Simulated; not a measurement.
# Na2P6Hg6, r2SCAN: a self-consistent calculation at fixed positions

Program: an electronic-structure code (development build), plane waves with its own PAW datasets. The cell is a known structure type with other elements put in, then strained and with its atoms displaced. It was generated, and needn't be a real material.

## Input

Lengths are in Å, energies in eV and positions fractional. Keys for the starting density, mixing and convergence are left out.

```yaml
crystal:
  lattice:
    - [4.043217, 0.046606, 0.111435]
    - [0.108007, 9.091736, -0.036257]
    - [0.317385, -0.04456, 11.088962]
  atoms:
    - { symbol: Na, position: [0.971596, 0.371773, 0.001567] }
    - { symbol: Na, position: [0.944205, 0.633325, 0.499466] }
    - { symbol: P, position: [0.555524, 0.160825, 0.427151] }
    - { symbol: P, position: [0.521054, 0.835922, 0.920917] }
    - { symbol: P, position: [0.00425, 0.707503, 0.215756] }
    - { symbol: P, position: [0.016265, 0.297301, 0.707793] }
    - { symbol: P, position: [0.029794, 0.008357, 0.15737] }
    - { symbol: P, position: [0.065933, 0.000606, 0.635753] }
    - { symbol: Hg, position: [0.065321, 0.21801, 0.27586] }
    - { symbol: Hg, position: [0.024642, 0.783293, 0.763375] }
    - { symbol: Hg, position: [0.509397, 0.06421, 0.022963] }
    - { symbol: Hg, position: [0.551222, 0.925424, 0.470193] }
    - { symbol: Hg, position: [0.5193, 0.623253, 0.089363] }
    - { symbol: Hg, position: [0.471642, 0.375466, 0.576953] }
kpoints:
  mp_grid: { grid: [5, 2, 2], shift: [0.0, 0.5, 0.5] }
magnetization:
  spin_polarized: false
scf:
  occupations: { method: fermi_dirac, width: 0.0314 }
  lower_state_search: "off"
hamiltonian:
  pseudopotentials: { kind: paw }
  xc: r2scan
basis:
  ecutwfc: 500
```

## Result

- Free energy: -90489.6371 eV per cell, -6463.5455 eV per atom (its zero depends on the PAW datasets)
- Energy extrapolated to zero smearing: -90489.6218 eV per cell
- Valence electrons: 168
- k-points at the start of the run: 10
- Spin: not polarised

Electrons near each atom are the smooth valence density's integral over a sphere (radii in Å: Na 1.40, P 1.39, Hg 1.40). The spheres may overlap, only waves up to 11 Å⁻¹ are summed, and the values aren't ionic charges.

| Atom | Electrons |
|---|---|
| Na 1 | 8.17 |
| Na 2 | 8.19 |
| P 3 | 4.61 |
| P 4 | 4.34 |
| P 5 | 4.11 |
| P 6 | 4.14 |
| P 7 | 4.43 |
| P 8 | 4.14 |
| Hg 9 | 18.67 |
| Hg 10 | 18.59 |
| Hg 11 | 18.73 |
| Hg 12 | 18.74 |
| Hg 13 | 18.61 |
| Hg 14 | 18.66 |

Long-wave Fourier components of the smooth valence density, as its integral over the cell times exp(-iG·r), in electrons:

| h k l | d, Å | Re | Im |
|---|---|---|---|
| 0 0 1 | 11.076 | -2.93 | -7.83 |
| 0 1 0 | 9.090 | 14.5 | 1.03 |
| 0 1 -1 | 7.058 | 17.8 | 11.9 |
| 0 1 1 | 6.996 | -17.6 | 2.71 |
| 0 0 2 | 5.538 | 27.9 | -24.3 |
| 0 1 -2 | 4.748 | 3.44 | -21.7 |
| 0 1 2 | 4.710 | -0.68 | 18.7 |
| 0 2 0 | 4.545 | -11.4 | 1.35 |
| 0 2 -1 | 4.218 | 35.9 | -26.7 |
| 0 2 1 | 4.191 | -29.5 | -33.8 |
| 1 0 0 | 4.037 | -11.2 | -0.33 |
| 1 0 1 | 3.864 | -0.89 | 5.93 |
| 1 0 -1 | 3.726 | -1.72 | -6.59 |
| 1 1 0 | 3.723 | -17.0 | 0.71 |

This state isn't known to be the ground state.
